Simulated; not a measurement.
# BrNC7H4, r2SCAN: a self-consistent calculation at fixed positions

Program: an electronic-structure code (development build), plane waves with its own PAW datasets. The cell is strained, with displaced atoms. It was generated, and needn't be a real material.

## Input

Lengths are in Å, energies in eV and positions fractional. Keys for the starting density, mixing and convergence are left out.

```yaml
crystal:
  lattice:
    - [4.720347, 4.278976, 0.026633]
    - [4.780641, -4.345786, 0.023311]
    - [0.065409, -0.002188, -4.096573]
  atoms:
    - { symbol: Br, position: [0.113077, 0.101071, 0.567228] }
    - { symbol: "N", position: [0.434001, 0.41138, 0.783165] }
    - { symbol: C, position: [0.67574, 0.666363, 0.049307] }
    - { symbol: C, position: [0.596308, 0.894341, 0.158318] }
    - { symbol: C, position: [0.880153, 0.58516, 0.153198] }
    - { symbol: H, position: [0.453315, 0.934529, 0.057417] }
    - { symbol: H, position: [0.929437, 0.467386, 0.083548] }
    - { symbol: C, position: [0.718639, 0.004922, 0.309157] }
    - { symbol: C, position: [0.019155, 0.719191, 0.293511] }
    - { symbol: H, position: [0.654134, 0.183427, 0.396908] }
    - { symbol: H, position: [0.165905, 0.639997, 0.359898] }
    - { symbol: C, position: [0.933267, 0.933538, 0.387069] }
    - { symbol: C, position: [0.510791, 0.528866, 0.90616] }
kpoints:
  mp_grid: { grid: [3, 3, 5], shift: [0.5, 0.0, 0.0] }
magnetization:
  spin_polarized: false
scf:
  occupations: { method: fermi_dirac }
  lower_state_search: "off"
hamiltonian:
  pseudopotentials: { kind: paw }
  xc: r2scan
basis:
  ecutwfc: 500
```

## Result

- Free energy: -4997.6083 eV per cell, -384.4314 eV per atom (its zero depends on the PAW datasets)
- Energy extrapolated to zero smearing: -4997.6083 eV per cell
- Valence electrons: 44
- k-points at the start of the run: 23
- Spin: not polarised

Electrons near each atom are the smooth valence density's integral over a sphere (radii in Å: Br 1.40, N 1.02, C 1.06, H 0.66). The spheres may overlap, only waves up to 11 Å⁻¹ are summed, and the values aren't ionic charges.

| Atom | Electrons |
|---|---|
| Br 1 | 6.32 |
| N 2 | 5.51 |
| C 3 | 4.31 |
| C 4 | 4.74 |
| C 5 | 4.85 |
| H 6 | 0.97 |
| H 7 | 1.26 |
| C 8 | 4.72 |
| C 9 | 4.51 |
| H 10 | 0.71 |
| H 11 | 0.91 |
| C 12 | 4.37 |
| C 13 | 5.11 |

Long-wave Fourier components of the smooth valence density, as its integral over the cell times exp(-iG·r), in electrons:

| h k l | d, Å | Re | Im |
|---|---|---|---|
| 0 1 0 | 6.430 | 1.06 | 6.59 |
| 1 0 0 | 6.341 | 0.66 | 6.72 |
| 1 1 0 | 4.750 | -0.86 | 3.69 |
| 1 -1 0 | 4.312 | 11.1 | -0.88 |
| 0 0 1 | 4.097 | 1.60 | -7.63 |
| 0 1 1 | 3.468 | -0.39 | -1.54 |
| 1 0 1 | 3.451 | -0.14 | -2.38 |
| 0 1 -1 | 3.443 | -18.0 | 10.5 |
| 1 0 -1 | 3.431 | -17.0 | 11.0 |
| 0 2 0 | 3.215 | 7.65 | -2.23 |
| 2 0 0 | 3.171 | 6.95 | -2.57 |
| 1 1 1 | 3.119 | -0.95 | 3.72 |
| 1 1 -1 | 3.086 | -8.02 | -11.2 |
| 1 2 0 | 2.986 | -2.22 | -4.04 |

This state isn't known to be the ground state.
